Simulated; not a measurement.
# Pb2S4N4C4, PBE: a self-consistent calculation at fixed positions

Program: an electronic-structure code (development build), plane waves with its own PAW datasets. The cell is disordered. It was generated, and needn't be a real material.

## Input

Lengths are in Å, energies in eV and positions fractional. Keys for the starting density, mixing and convergence are left out.

```yaml
crystal:
  lattice:
    - [5.679995, -0.056517, -0.785124]
    - [-0.80707, 7.002532, -0.687352]
    - [-0.563035, -0.462039, 6.769435]
  atoms:
    - { symbol: Pb, position: [0.684245, 8.8e-05, 0.275588] }
    - { symbol: Pb, position: [0.994295, 0.765252, 0.961117] }
    - { symbol: S, position: [0.118356, 0.332364, 0.085461] }
    - { symbol: S, position: [0.315084, 0.782226, 0.47633] }
    - { symbol: S, position: [0.311684, 0.13858, 0.734613] }
    - { symbol: S, position: [0.797683, 0.091673, 0.748565] }
    - { symbol: "N", position: [0.469356, 0.822611, 0.861935] }
    - { symbol: "N", position: [0.95968, 0.389715, 0.626021] }
    - { symbol: "N", position: [0.497082, 0.34893, 0.395367] }
    - { symbol: "N", position: [0.307569, 0.512126, 0.853578] }
    - { symbol: C, position: [0.903825, 0.514365, 0.332476] }
    - { symbol: C, position: [0.567674, 0.361097, 0.069824] }
    - { symbol: C, position: [0.203274, 0.074114, 0.308961] }
    - { symbol: C, position: [0.635041, 0.432803, 0.754681] }
kpoints:
  mp_grid: { grid: [3, 3, 3], shift: [0.5, 0.5, 0.5] }
magnetization:
  spin_polarized: false
scf:
  occupations: { method: fermi_dirac }
  lower_state_search: "off"
hamiltonian:
  pseudopotentials: { kind: paw }
  xc: pbe
basis:
  ecutwfc: 420
```

## Result

- Free energy: -29920.7273 eV per cell, -2137.1948 eV per atom (its zero depends on the PAW datasets)
- Energy extrapolated to zero smearing: -29920.5620 eV per cell
- Valence electrons: 88
- k-points at the start of the run: 14
- Spin: not polarised

Electrons near each atom are the smooth valence density's integral over a sphere (radii in Å: Pb 1.40, S 1.32, N 1.02, C 1.06). The spheres may overlap, only waves up to 11 Å⁻¹ are summed, and the values aren't ionic charges.

| Atom | Electrons |
|---|---|
| Pb 1 | 11.75 |
| Pb 2 | 11.74 |
| S 3 | 4.84 |
| S 4 | 4.85 |
| S 5 | 4.78 |
| S 6 | 4.91 |
| N 7 | 4.22 |
| N 8 | 4.16 |
| N 9 | 4.15 |
| N 10 | 4.20 |
| C 11 | 2.92 |
| C 12 | 2.96 |
| C 13 | 3.02 |
| C 14 | 2.95 |

Long-wave Fourier components of the smooth valence density, as the integral over the cell of the density times exp(-iG·r), in electrons:

| h k l | d, Å | Re | Im |
|---|---|---|---|
| 0 1 0 | 6.920 | 4.55 | -1.73 |
| 0 0 1 | 6.533 | 7.48 | 1.12 |
| 1 0 0 | 5.535 | 0.24 | 1.92 |
| 0 1 -1 | 5.256 | 0.16 | 16.4 |
| 1 0 -1 | 4.829 | 0.95 | -3.71 |
| 1 -1 0 | 4.674 | -6.30 | 0.25 |
| 0 1 1 | 4.368 | -4.32 | 1.14 |
| 1 1 0 | 4.041 | -1.58 | 11.7 |
| 1 1 -1 | 3.972 | -6.87 | 4.85 |
| 1 -1 -1 | 3.949 | 4.76 | -3.55 |
| 1 0 1 | 3.800 | 12.8 | 0.54 |
| 1 -1 1 | 3.669 | 7.76 | -2.63 |
| 0 2 0 | 3.460 | 2.55 | 10.6 |
| 0 2 -1 | 3.320 | -9.98 | 9.83 |

This state isn't known to be the ground state.
